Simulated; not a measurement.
# Rb2Cu6S4, a composed functional: a self-consistent calculation at fixed positions

Program: an electronic-structure code (development build), plane waves with its own PAW datasets. The cell is strained, with displaced atoms. It was generated, and needn't be a real material.

## Input

Lengths are in Å, energies in eV and positions fractional. Keys for the starting density, mixing and convergence are left out.

```yaml
crystal:
  lattice:
    - [0.023154, 3.944835, 0.013482]
    - [7.412857, -1.928903, -0.004823]
    - [3.169966, -0.007895, -7.7243]
  atoms:
    - { symbol: Rb, position: [0.18872, 0.25879, 0.982239] }
    - { symbol: Rb, position: [0.771648, 0.713303, 0.037365] }
    - { symbol: Cu, position: [0.597964, 0.197216, 0.333495] }
    - { symbol: Cu, position: [0.385852, 0.804047, 0.624399] }
    - { symbol: Cu, position: [0.712694, 0.352652, 0.602447] }
    - { symbol: Cu, position: [0.303302, 0.634121, 0.413905] }
    - { symbol: Cu, position: [0.125245, 0.144539, 0.602334] }
    - { symbol: Cu, position: [0.957176, 0.921527, 0.400739] }
    - { symbol: S, position: [0.432044, 0.898832, 0.26794] }
    - { symbol: S, position: [0.544763, 0.058802, 0.731281] }
    - { symbol: S, position: [0.191807, 0.360304, 0.306128] }
    - { symbol: S, position: [0.809965, 0.586242, 0.672177] }
kpoints:
  mp_grid: { grid: [5, 3, 3], shift: [0.5, 0.5, 0.5] }
magnetization:
  spin_polarized: false
scf:
  occupations: { method: gaussian, width: 0.0455 }
  lower_state_search: "off"
hamiltonian:
  pseudopotentials: { kind: paw }
  xc: { exchange: r2scan, correlation: pbe }
basis:
  ecutwfc: 500
```

## Result

- Free energy: -49967.5031 eV per cell, -4163.9586 eV per atom (its zero depends on the PAW datasets)
- Energy extrapolated to zero smearing: -49967.5031 eV per cell
- Valence electrons: 156
- k-points at the start of the run: 23
- Spin: not polarised

Electrons near each atom are the smooth valence density's integral over a sphere (radii in Å: Rb 1.40, Cu 1.40, S 1.32). The spheres may overlap, only waves up to 11 Å⁻¹ are summed, and the values aren't ionic charges.

| Atom | Electrons |
|---|---|
| Rb 1 | 7.50 |
| Rb 2 | 7.49 |
| Cu 3 | 18.64 |
| Cu 4 | 18.52 |
| Cu 5 | 19.19 |
| Cu 6 | 18.98 |
| Cu 7 | 18.91 |
| Cu 8 | 18.63 |
| S 9 | 5.95 |
| S 10 | 5.80 |
| S 11 | 5.50 |
| S 12 | 5.58 |

Long-wave Fourier components of the smooth valence density, as its integral over the cell times exp(-iG·r), in electrons:

| h k l | d, Å | Re | Im |
|---|---|---|---|
| 0 0 1 | 7.725 | -71.6 | -2.34 |
| 0 1 0 | 6.869 | 15.1 | -6.92 |
| 0 1 1 | 6.503 | -6.10 | -3.06 |
| 0 1 -1 | 4.375 | -12.3 | 3.89 |
| 0 1 2 | 4.096 | -14.8 | 12.9 |
| 0 0 2 | 3.862 | 11.4 | -5.53 |
| 1 0 0 | 3.805 | -8.85 | -8.08 |
| 1 -1 0 | 3.778 | -8.34 | -1.09 |
| 0 2 1 | 3.703 | 0.87 | -3.59 |
| 1 0 1 | 3.555 | 4.14 | 9.51 |
| 1 -1 -1 | 3.553 | 10.8 | 1.25 |
| 0 2 0 | 3.434 | -30.2 | -2.72 |
| 1 0 -1 | 3.287 | 1.64 | 7.51 |
| 1 -1 1 | 3.254 | 17.0 | -2.56 |

This state isn't known to be the ground state.
